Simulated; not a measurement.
# SiP, a composed functional: a self-consistent calculation at fixed positions

Program: an electronic-structure code (development build), plane waves with its own PAW datasets. The cell is a known structure type with other elements put in, at an estimated volume. It was generated, and needn't be a real material.

## Input

Lengths are in Å, energies in eV and positions fractional. Keys for the starting density, mixing and convergence are left out.

```yaml
crystal:
  lattice:
    - [0.0, 2.667845, 2.667845]
    - [2.667845, 0.0, 2.667845]
    - [2.667845, 2.667845, 0.0]
  atoms:
    - { symbol: Si, position: [0.0, 0.0, 0.0] }
    - { symbol: P, position: [0.25, 0.25, 0.25] }
kpoints:
  mp_grid: { grid: [6, 6, 6], shift: [0.0, 0.0, 0.0] }
magnetization:
  spin_polarized: false
scf:
  occupations: { method: fermi_dirac, width: 0.055 }
  lower_state_search: "off"
hamiltonian:
  pseudopotentials: { kind: paw }
  xc: { exchange: rpw86, correlation: none }
basis:
  ecutwfc: 420
```

## Result

- Free energy: -1384.8718 eV per cell, -692.4359 eV per atom (its zero depends on the PAW datasets)
- Energy extrapolated to zero smearing: -1384.8624 eV per cell
- Valence electrons: 9
- k-points at the start of the run: 16
- Spin: not polarised

Electrons near each atom are the smooth valence density's integral over a sphere (radii in Å: Si 1.40, P 1.39). The spheres may overlap, only waves up to 11 Å⁻¹ are summed, and the values aren't ionic charges.

| Atom | Electrons |
|---|---|
| Si 1 | 3.60 |
| P 2 | 4.84 |

Long-wave Fourier components of the smooth valence density, as the integral over the cell of the density times exp(-iG·r), in electrons:

| h k l | d, Å | Re | Im |
|---|---|---|---|
| 0 0 1 | 3.081 | 1.16 | -1.93 |
| 0 1 0 | 3.081 | 1.16 | -1.93 |
| 1 0 0 | 3.081 | 1.16 | -1.93 |
| 1 1 1 | 3.081 | 1.16 | 1.93 |
| 0 1 1 | 2.668 | -0.61 | 0.00 |
| 1 0 1 | 2.668 | -0.61 | 0.00 |
| 1 1 0 | 2.668 | -0.61 | 0.00 |
| 1 2 1 | 1.887 | 0.16 | 0.00 |
| 2 1 1 | 1.887 | 0.16 | 0.00 |
| 0 1 -1 | 1.887 | 0.16 | 0.00 |
| 1 0 -1 | 1.887 | 0.16 | 0.00 |
| 1 1 2 | 1.887 | 0.16 | 0.00 |
| 1 -1 0 | 1.887 | 0.16 | 0.00 |
| 0 1 2 | 1.609 | -0.22 | -0.18 |

This state isn't known to be the ground state.
